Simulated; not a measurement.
# Li2InAg, a composed functional: a self-consistent calculation at fixed positions

Program: an electronic-structure code (development build), plane waves with its own PAW datasets. The cell is a known structure type with other elements put in, at an estimated volume. It was generated, and needn't be a real material.

## Input

Lengths are in Å, energies in eV and positions fractional. Keys for the starting density, mixing and convergence are left out.

```yaml
crystal:
  lattice:
    - [0.0, 3.40399, 3.40399]
    - [3.40399, 0.0, 3.40399]
    - [3.40399, 3.40399, 0.0]
  atoms:
    - { symbol: Li, position: [0.25, 0.25, 0.25] }
    - { symbol: Li, position: [0.75, 0.75, 0.75] }
    - { symbol: In, position: [0.0, 0.0, 0.0] }
    - { symbol: Ag, position: [0.5, 0.5, 0.5] }
kpoints:
  mp_grid: { grid: [5, 5, 5], shift: [0.0, 0.0, 0.0] }
magnetization:
  spin_polarized: false
scf:
  occupations: { method: tetrahedron }
  lower_state_search: "off"
hamiltonian:
  pseudopotentials: { kind: paw }
  xc: { exchange: { rpbe: 0.63, pbe: 0.37 }, correlation: lyp }
basis:
  ecutwfc: 420
```

## Result

- Free energy: -13603.6003 eV per cell, -3400.9001 eV per atom (its zero depends on the PAW datasets)
- Valence electrons: 38
- k-points at the start of the run: 10
- Spin: not polarised

Electrons near each atom are the smooth valence density's integral over a sphere (radii in Å: Li 1.40, In 1.40, Ag 1.40). The spheres may overlap, only waves up to 11 Å⁻¹ are summed, and the values aren't ionic charges.

| Atom | Electrons |
|---|---|
| Li 1 | 2.63 |
| Li 2 | 2.63 |
| In 3 | 11.41 |
| Ag 4 | 17.95 |

Long-wave Fourier components of the smooth valence density, as the integral over the cell of the density times exp(-iG·r), in electrons:

| h k l | d, Å | Re | Im |
|---|---|---|---|
| 0 0 1 | 3.931 | -5.61 | 0.00 |
| 0 1 0 | 3.931 | -5.61 | 0.00 |
| 1 0 0 | 3.931 | -5.61 | 0.00 |
| 1 1 1 | 3.931 | -5.61 | 0.00 |
| 0 1 1 | 3.404 | 18.2 | 0.00 |
| 1 0 1 | 3.404 | 18.2 | 0.00 |
| 1 1 0 | 3.404 | 18.2 | 0.00 |
| 0 1 -1 | 2.407 | 19.7 | 0.00 |
| 1 0 -1 | 2.407 | 19.7 | 0.00 |
| 1 1 2 | 2.407 | 19.7 | 0.00 |
| 1 2 1 | 2.407 | 19.7 | 0.00 |
| 1 -1 0 | 2.407 | 19.7 | 0.00 |
| 2 1 1 | 2.407 | 19.7 | 0.00 |
| 0 1 2 | 2.053 | -3.74 | 0.00 |

This state isn't known to be the ground state.
